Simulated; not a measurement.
# O6Cl2K, a composed functional: a self-consistent calculation at fixed positions

Program: an electronic-structure code (development build), plane waves with its own PAW datasets. The cell is a crystal's, with a point defect. It was generated, and needn't be a real material.

## Input

Lengths are in Å, energies in eV and positions fractional. Keys for the starting density, mixing and convergence are left out.

```yaml
crystal:
  lattice:
    - [3.862542, -4.168476, -0.001197]
    - [4.605626, 4.203075, -0.031146]
    - [0.339568, 0.310967, 4.201357]
  atoms:
    - { symbol: O, position: [0.993101, 0.641467, 0.114972] }
    - { symbol: O, position: [0.508542, 0.119804, 0.138749] }
    - { symbol: O, position: [0.762809, 0.39894, 0.614398] }
    - { symbol: O, position: [0.237858, 0.864021, 0.611366] }
    - { symbol: O, position: [0.76295, 0.888254, 0.637991] }
    - { symbol: O, position: [0.263494, 0.364464, 0.62504] }
    - { symbol: Cl, position: [0.013305, 0.49788, 0.515167] }
    - { symbol: Cl, position: [0.513321, 0.028374, 0.488386] }
    - { symbol: K, position: [0.993705, 0.019411, 0.997976] }
kpoints:
  mp_grid: { grid: [3, 3, 4], shift: [0.5, 0.5, 0.0] }
magnetization:
  spin_polarized: false
scf:
  occupations: { method: fermi_dirac }
  lower_state_search: "off"
hamiltonian:
  pseudopotentials: { kind: paw }
  xc: { exchange: b88, correlation: lyp }
basis:
  ecutwfc: 420
```

## Result

- Free energy: -7110.4676 eV per cell, -790.0520 eV per atom (its zero depends on the PAW datasets)
- Energy extrapolated to zero smearing: -7110.3739 eV per cell
- Valence electrons: 59
- k-points at the start of the run: 19
- Spin: not polarised

Electrons near each atom are the smooth valence density's integral over a sphere (radii in Å: O 0.95, Cl 1.28, K 1.40). The spheres may overlap, only waves up to 11 Å⁻¹ are summed, and the values aren't ionic charges.

| Atom | Electrons |
|---|---|
| O 1 | 5.41 |
| O 2 | 5.71 |
| O 3 | 5.59 |
| O 4 | 5.38 |
| O 5 | 5.51 |
| O 6 | 5.50 |
| Cl 7 | 7.02 |
| Cl 8 | 7.07 |
| K 9 | 8.01 |

Long-wave Fourier components of the smooth valence density, as its integral over the cell times exp(-iG·r), in electrons:

| h k l | d, Å | Re | Im |
|---|---|---|---|
| 0 1 0 | 6.201 | 7.69 | -1.01 |
| 1 0 0 | 5.683 | 8.13 | 0.78 |
| 1 1 0 | 4.206 | -8.95 | 8.94 |
| 0 0 1 | 4.204 | -10.0 | 7.15 |
| 1 -1 0 | 4.174 | -8.65 | -7.23 |
| 0 1 1 | 3.661 | 5.86 | -0.53 |
| 1 0 -1 | 3.380 | 5.51 | -0.74 |
| 1 0 1 | 3.379 | 5.63 | 2.50 |
| 0 1 -1 | 3.323 | 6.06 | 1.65 |
| 0 2 0 | 3.101 | 11.7 | 6.14 |
| 1 1 1 | 3.083 | 10.7 | 7.10 |
| 1 -1 -1 | 3.072 | 12.1 | -7.74 |
| 1 1 -1 | 2.874 | 2.11 | -0.54 |
| 1 -1 1 | 2.863 | 1.93 | 2.54 |

This state isn't known to be the ground state.
